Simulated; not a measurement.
# Ho2N2, PBE +U: a self-consistent calculation at fixed positions

Program: an electronic-structure code (development build), plane waves with its own PAW datasets. The cell is a known structure type with other elements put in, at an estimated volume. It was generated, and needn't be a real material.

## Input

Lengths are in Å, energies in eV and positions fractional. Keys for the starting density, mixing and convergence are left out.

```yaml
crystal:
  lattice:
    - [4.80304199, 2.40152099, 2.40152099]
    - [2.40152099, 4.80304199, 2.40152099]
    - [2.40152099, 2.40152099, 4.80304199]
  atoms:
    - { symbol: Ho, position: [0.0, 0.0, 0.0], spin: 4.0 }
    - { symbol: Ho, position: [0.5, 0.5, 0.5], spin: 4.0 }
    - { symbol: "N", position: [0.25, 0.25, 0.25] }
    - { symbol: "N", position: [0.75, 0.75, 0.75] }
kpoints:
  mp_grid: { grid: [6, 6, 6], shift: [0.0, 0.0, 0.0] }
magnetization:
  spin_polarized: true
scf:
  occupations: { method: fermi_dirac }
hamiltonian:
  pseudopotentials: { kind: paw }
  xc: pbe
  hubbard:
    projectors: all-electron-ortho-atomic
    sites: [{ species: Ho, l: f, u_eff: 6.45 }]
basis:
  ecutwfc: 420
```

## Result

- Free energy: -23411.8049 eV per cell, -5852.9512 eV per atom (its zero depends on the PAW datasets)
- Energy extrapolated to zero smearing: -23411.8018 eV per cell
- Valence electrons: 52
- k-points at the start of the run: 112 (the crystal's symmetry wasn't imposed)
- Spin: collinear
- Total spin moment of the cell: about 8.0 μB

Electrons near each atom are the smooth valence density's integral over a sphere (radii in Å: Ho 1.40, N 1.02). The spheres may overlap, only waves up to 11 Å⁻¹ are summed, and the values aren't ionic charges. The spin moments are the program's own, from other spheres that don't overlap.

| Atom | Electrons | Spin moment, μB |
|---|---|---|
| Ho 1 | 19.03 | 3.97 |
| Ho 2 | 19.03 | 3.97 |
| N 3 | 4.88 | -0.06 |
| N 4 | 4.88 | -0.06 |

Long-wave Fourier components of the smooth valence density, as its integral over the cell times exp(-iG·r), in electrons:

| h k l | d, Å | Re | Im |
|---|---|---|---|
| 0 1 1 | 2.773 | 18.8 | 0.00 |
| 1 0 1 | 2.773 | 18.8 | 0.00 |
| 1 1 0 | 2.773 | 18.8 | 0.00 |
| 2 2 2 | 2.773 | 18.8 | 0.00 |
| 1 1 2 | 2.401 | 28.1 | 0.00 |
| 1 2 1 | 2.401 | 28.1 | 0.00 |
| 2 1 1 | 2.401 | 28.1 | 0.00 |
| 0 1 -1 | 1.698 | 17.5 | 0.00 |
| 1 0 -1 | 1.698 | 17.5 | 0.00 |
| 1 -1 0 | 1.698 | 17.5 | 0.00 |
| 2 3 3 | 1.698 | 17.5 | 0.00 |
| 3 3 2 | 1.698 | 17.5 | 0.00 |
| 3 2 3 | 1.698 | 17.5 | 0.00 |
| 0 0 2 | 1.448 | 9.27 | 0.00 |

This state isn't known to be the ground state. An open f shell has many self-consistent states, and a run often ends in a higher one.
